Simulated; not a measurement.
# Hg2In4S8, PBE: a self-consistent calculation at fixed positions

Program: an electronic-structure code (development build), plane waves with its own PAW datasets. The cell is strained, with displaced atoms. It was generated, and needn't be a real material.

## Input

Lengths are in Å, energies in eV and positions fractional. Keys for the starting density, mixing and convergence are left out.

```yaml
crystal:
  lattice:
    - [0.139716, 5.156018, 5.414001]
    - [5.422547, -0.007924, 5.561641]
    - [5.425178, 5.306288, -0.010554]
  atoms:
    - { symbol: Hg, position: [0.992089, 0.001088, 0.000977] }
    - { symbol: Hg, position: [0.242916, 0.24388, 0.2606] }
    - { symbol: In, position: [0.629386, 0.628782, 0.630634] }
    - { symbol: In, position: [0.121647, 0.629454, 0.630745] }
    - { symbol: In, position: [0.62641, 0.626016, 0.121455] }
    - { symbol: In, position: [0.621746, 0.124687, 0.619029] }
    - { symbol: S, position: [0.39009, 0.386919, 0.382853] }
    - { symbol: S, position: [0.402239, 0.868584, 0.861914] }
    - { symbol: S, position: [0.397126, 0.387667, 0.8276] }
    - { symbol: S, position: [0.865521, 0.406, 0.851234] }
    - { symbol: S, position: [0.83665, 0.396908, 0.382812] }
    - { symbol: S, position: [0.860614, 0.856697, 0.857672] }
    - { symbol: S, position: [0.38853, 0.839106, 0.377455] }
    - { symbol: S, position: [0.861964, 0.860893, 0.409853] }
kpoints:
  mp_grid: { grid: [3, 3, 3], shift: [0.0, 0.0, 0.5] }
magnetization:
  spin_polarized: false
scf:
  occupations: { method: fermi_dirac }
  lower_state_search: "off"
hamiltonian:
  pseudopotentials: { kind: paw }
  xc: pbe
basis:
  ecutwfc: 420
```

## Result

- Free energy: -57240.0466 eV per cell, -4088.5748 eV per atom (its zero depends on the PAW datasets)
- Energy extrapolated to zero smearing: -57240.0463 eV per cell
- Valence electrons: 140
- k-points at the start of the run: 14
- Spin: not polarised

Electrons near each atom are the smooth valence density's integral over a sphere (radii in Å: Hg 1.40, In 1.40, S 1.32). The spheres may overlap, only waves up to 11 Å⁻¹ are summed, and the values aren't ionic charges.

| Atom | Electrons |
|---|---|
| Hg 1 | 18.59 |
| Hg 2 | 18.59 |
| In 3 | 11.60 |
| In 4 | 11.59 |
| In 5 | 11.55 |
| In 6 | 11.56 |
| S 7 | 5.41 |
| S 8 | 5.44 |
| S 9 | 5.40 |
| S 10 | 5.44 |
| S 11 | 5.44 |
| S 12 | 5.45 |
| S 13 | 5.41 |
| S 14 | 5.43 |

Long-wave Fourier components of the smooth valence density, as the integral over the cell of the density times exp(-iG·r), in electrons:

| h k l | d, Å | Re | Im |
|---|---|---|---|
| 0 0 1 | 6.252 | -2.34 | 1.66 |
| 0 1 0 | 6.240 | -0.31 | 1.74 |
| 1 1 1 | 6.232 | -0.45 | -1.45 |
| 1 0 0 | 6.018 | -0.38 | 2.49 |
| 1 1 0 | 5.490 | -0.89 | -0.86 |
| 0 1 1 | 5.351 | -0.88 | 0.26 |
| 1 0 1 | 5.232 | -0.23 | 1.07 |
| 1 2 1 | 3.882 | 30.3 | -0.22 |
| 0 1 -1 | 3.845 | 30.1 | 2.36 |
| 1 1 2 | 3.793 | 30.0 | 0.93 |
| 1 0 -1 | 3.783 | 29.8 | 1.65 |
| 2 1 1 | 3.732 | 29.6 | 3.80 |
| 1 -1 0 | 3.691 | 29.4 | -0.52 |
| 1 2 0 | 3.331 | 22.6 | 24.2 |

This state isn't known to be the ground state.
